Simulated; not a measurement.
# O10V4Na2, r2SCAN: a self-consistent calculation at fixed positions

Program: an electronic-structure code (development build), plane waves with its own PAW datasets. The cell matches entry 1521681 of the Crystallography Open Database, at 1.000 times its volume per atom.

## Input

Lengths are in Å, energies in eV and positions fractional. Keys for the starting density, mixing and convergence are left out.

```yaml
crystal:
  lattice:
    - [11.287, 0.0, 0.0]
    - [0.0, 3.621, 0.0]
    - [0.0, 0.0, 4.598]
  atoms:
    - { symbol: O, position: [0.0, 0.0, 0.983] }
    - { symbol: O, position: [0.5, 0.5, 0.017] }
    - { symbol: O, position: [0.137, 0.0, 0.443] }
    - { symbol: O, position: [0.863, 0.0, 0.443] }
    - { symbol: O, position: [0.637, 0.5, 0.557] }
    - { symbol: O, position: [0.363, 0.5, 0.557] }
    - { symbol: V, position: [0.152, 0.0, 0.113] }
    - { symbol: V, position: [0.848, 0.0, 0.113] }
    - { symbol: V, position: [0.652, 0.5, 0.887] }
    - { symbol: V, position: [0.348, 0.5, 0.887] }
    - { symbol: O, position: [0.68, 0.0, 0.007] }
    - { symbol: O, position: [0.32, 0.0, 0.007] }
    - { symbol: O, position: [0.18, 0.5, 0.993] }
    - { symbol: O, position: [0.82, 0.5, 0.993] }
    - { symbol: Na, position: [0.5, 0.0, 0.344] }
    - { symbol: Na, position: [0.0, 0.5, 0.656] }
kpoints:
  mp_grid: { grid: [2, 5, 4], shift: [0.5, 0.0, 0.5] }
magnetization:
  spin_polarized: false
scf:
  occupations: { method: methfessel_paxton, width: 0.0584 }
  lower_state_search: "off"
hamiltonian:
  pseudopotentials: { kind: paw }
  xc: r2scan
basis:
  ecutwfc: 500
```

## Result

- Free energy: -20345.2067 eV per cell, -1271.5754 eV per atom (its zero depends on the PAW datasets)
- Energy extrapolated to zero smearing: -20345.2045 eV per cell
- Valence electrons: 130
- k-points at the start of the run: 6
- Spin: not polarised

Electrons near each atom are the smooth valence density's integral over a sphere (radii in Å: O 0.95, V 1.40, Na 1.40). The spheres may overlap, only waves up to 11 Å⁻¹ are summed, and the values aren't ionic charges.

| Atom | Electrons |
|---|---|
| O 1 | 5.81 |
| O 2 | 5.81 |
| O 3 | 5.87 |
| O 4 | 5.87 |
| O 5 | 5.87 |
| O 6 | 5.87 |
| V 7 | 14.57 |
| V 8 | 14.57 |
| V 9 | 14.57 |
| V 10 | 14.57 |
| O 11 | 5.81 |
| O 12 | 5.81 |
| O 13 | 5.81 |
| O 14 | 5.81 |
| Na 15 | 8.33 |
| Na 16 | 8.33 |

Long-wave Fourier components of the smooth valence density, as its integral over the cell times exp(-iG·r), in electrons:

| h k l | d, Å | Re | Im |
|---|---|---|---|
| 2 0 0 | 5.644 | -5.07 | 0.00 |
| 0 0 1 | 4.598 | 34.8 | 0.00 |
| 1 0 1 | 4.258 | 0.00 | -5.76 |
| 1 0 -1 | 4.258 | 0.00 | 5.76 |
| 2 0 1 | 3.565 | -16.9 | 0.00 |
| 2 0 -1 | 3.565 | -16.9 | 0.00 |
| 1 1 0 | 3.448 | 20.7 | 0.00 |
| 1 -1 0 | 3.448 | 20.7 | 0.00 |
| 3 0 1 | 2.912 | 0.00 | 36.6 |
| 3 0 -1 | 2.912 | 0.00 | -36.6 |
| 0 1 1 | 2.845 | 0.00 | -37.5 |
| 0 1 -1 | 2.845 | 0.00 | 37.5 |
| 4 0 0 | 2.822 | -22.3 | 0.00 |
| 1 1 1 | 2.759 | 11.5 | 0.00 |

This state isn't known to be the ground state.
